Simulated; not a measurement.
# B2Ir4, r2SCAN: a self-consistent calculation at fixed positions

Program: an electronic-structure code (development build), plane waves with its own PAW datasets. The cell is a known structure type with other elements put in, at an estimated volume. It was generated, and needn't be a real material.

## Input

Lengths are in Å, energies in eV and positions fractional. Keys for the starting density, mixing and convergence are left out.

```yaml
crystal:
  lattice:
    - [-2.667996, 2.667996, 2.270283]
    - [2.667996, -2.667996, 2.270283]
    - [2.667996, 2.667996, -2.270283]
  atoms:
    - { symbol: B, position: [0.25, 0.25, 0.0] }
    - { symbol: B, position: [0.75, 0.75, 0.0] }
    - { symbol: Ir, position: [0.6677, 0.1677, 0.8354] }
    - { symbol: Ir, position: [0.1677, 0.3323, 0.5] }
    - { symbol: Ir, position: [0.3323, 0.8323, 0.1646] }
    - { symbol: Ir, position: [0.8323, 0.6677, 0.5] }
kpoints:
  mp_grid: { grid: [5, 5, 5], shift: [0.0, 0.0, 0.0] }
magnetization:
  spin_polarized: false
scf:
  occupations: { method: fermi_dirac }
  lower_state_search: "off"
hamiltonian:
  pseudopotentials: { kind: paw }
  xc: r2scan
basis:
  ecutwfc: 500
```

## Result

- Free energy: -48106.6025 eV per cell, -8017.7671 eV per atom (its zero depends on the PAW datasets)
- Energy extrapolated to zero smearing: -48106.5153 eV per cell
- Valence electrons: 74
- k-points at the start of the run: 18
- Spin: not polarised

Electrons near each atom are the smooth valence density's integral over a sphere (radii in Å: B 1.15, Ir 1.40). The spheres may overlap, only waves up to 11 Å⁻¹ are summed, and the values aren't ionic charges.

| Atom | Electrons |
|---|---|
| B 1 | 3.18 |
| B 2 | 3.18 |
| Ir 3 | 16.54 |
| Ir 4 | 16.54 |
| Ir 5 | 16.54 |
| Ir 6 | 16.54 |

Long-wave Fourier components of the smooth valence density, as its integral over the cell times exp(-iG·r), in electrons:

| h k l | d, Å | Re | Im |
|---|---|---|---|
| 0 0 1 | 3.773 | -8.13 | 0.00 |
| 1 -1 0 | 3.773 | -8.13 | 0.00 |
| 1 -1 1 | 2.668 | -15.8 | 0.00 |
| 1 -1 -1 | 2.668 | -15.8 | 0.00 |
| 1 1 -1 | 2.270 | 26.9 | 0.00 |
| 1 -2 1 | 2.112 | 18.8 | 0.00 |
| 0 1 -2 | 2.112 | -18.8 | 0.00 |
| 1 0 1 | 2.112 | -18.8 | 0.00 |
| 1 0 -2 | 2.112 | 18.8 | 0.00 |
| 1 -2 0 | 2.112 | -18.8 | 0.00 |
| 0 1 1 | 2.112 | 18.8 | 0.00 |
| 2 -1 0 | 2.112 | 18.8 | 0.00 |
| 2 -1 -1 | 2.112 | -18.8 | 0.00 |
| 0 2 -1 | 1.945 | -6.10 | 0.00 |

This state isn't known to be the ground state.
